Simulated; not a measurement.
# LaN, a composed functional: a self-consistent calculation at fixed positions

Program: an electronic-structure code (development build), plane waves with its own PAW datasets. The cell is a known structure type with other elements put in, then strained and with its atoms displaced. It was generated, and needn't be a real material.

## Input

Lengths are in Å, energies in eV and positions fractional. Keys for the starting density, mixing and convergence are left out.

```yaml
crystal:
  lattice:
    - [0.061928, 2.507289, 2.698567]
    - [2.586482, 0.071617, 2.688878]
    - [2.549494, 2.460611, 0.108606]
  atoms:
    - { symbol: La, position: [0.892518, 0.052769, 0.10562] }
    - { symbol: "N", position: [0.494545, 0.548418, 0.425349] }
kpoints:
  mp_grid: { grid: [6, 6, 6], shift: [0.0, 0.0, 0.0] }
magnetization:
  spin_polarized: false
scf:
  occupations: { method: cold, width: 0.0217 }
  lower_state_search: "off"
hamiltonian:
  pseudopotentials: { kind: paw }
  xc: { exchange: rpbe, correlation: none }
basis:
  ecutwfc: 420
```

## Result

- Free energy: -6554.5625 eV per cell, -3277.2813 eV per atom (its zero depends on the PAW datasets)
- Energy extrapolated to zero smearing: -6554.5625 eV per cell
- Valence electrons: 16
- k-points at the start of the run: 112
- Spin: not polarised

Electrons near each atom are the smooth valence density's integral over a sphere (radii in Å: La 1.40, N 1.02). The spheres may overlap, only waves up to 11 Å⁻¹ are summed, and the values aren't ionic charges.

| Atom | Electrons |
|---|---|
| La 1 | 8.64 |
| N 2 | 5.01 |

Long-wave Fourier components of the smooth valence density, as its integral over the cell times exp(-iG·r), in electrons:

| h k l | d, Å | Re | Im |
|---|---|---|---|
| 1 1 1 | 3.022 | 0.40 | -2.01 |
| 1 0 0 | 2.929 | -0.45 | 2.34 |
| 0 1 0 | 2.910 | 0.34 | -0.21 |
| 0 0 1 | 2.859 | -0.09 | -3.90 |
| 1 1 0 | 2.636 | 6.15 | 0.22 |
| 0 1 1 | 2.536 | 4.64 | -1.92 |
| 1 0 1 | 2.446 | 5.29 | 1.48 |
| 1 2 1 | 1.863 | 2.59 | -0.75 |
| 2 1 1 | 1.836 | 2.56 | 0.75 |
| 1 0 -1 | 1.794 | 1.67 | 0.05 |
| 1 1 2 | 1.768 | 1.66 | 0.39 |
| 0 1 -1 | 1.753 | 1.77 | -0.88 |
| 1 -1 0 | 1.753 | 1.83 | 1.09 |
| 2 2 1 | 1.613 | -0.89 | 0.17 |

This state isn't known to be the ground state.
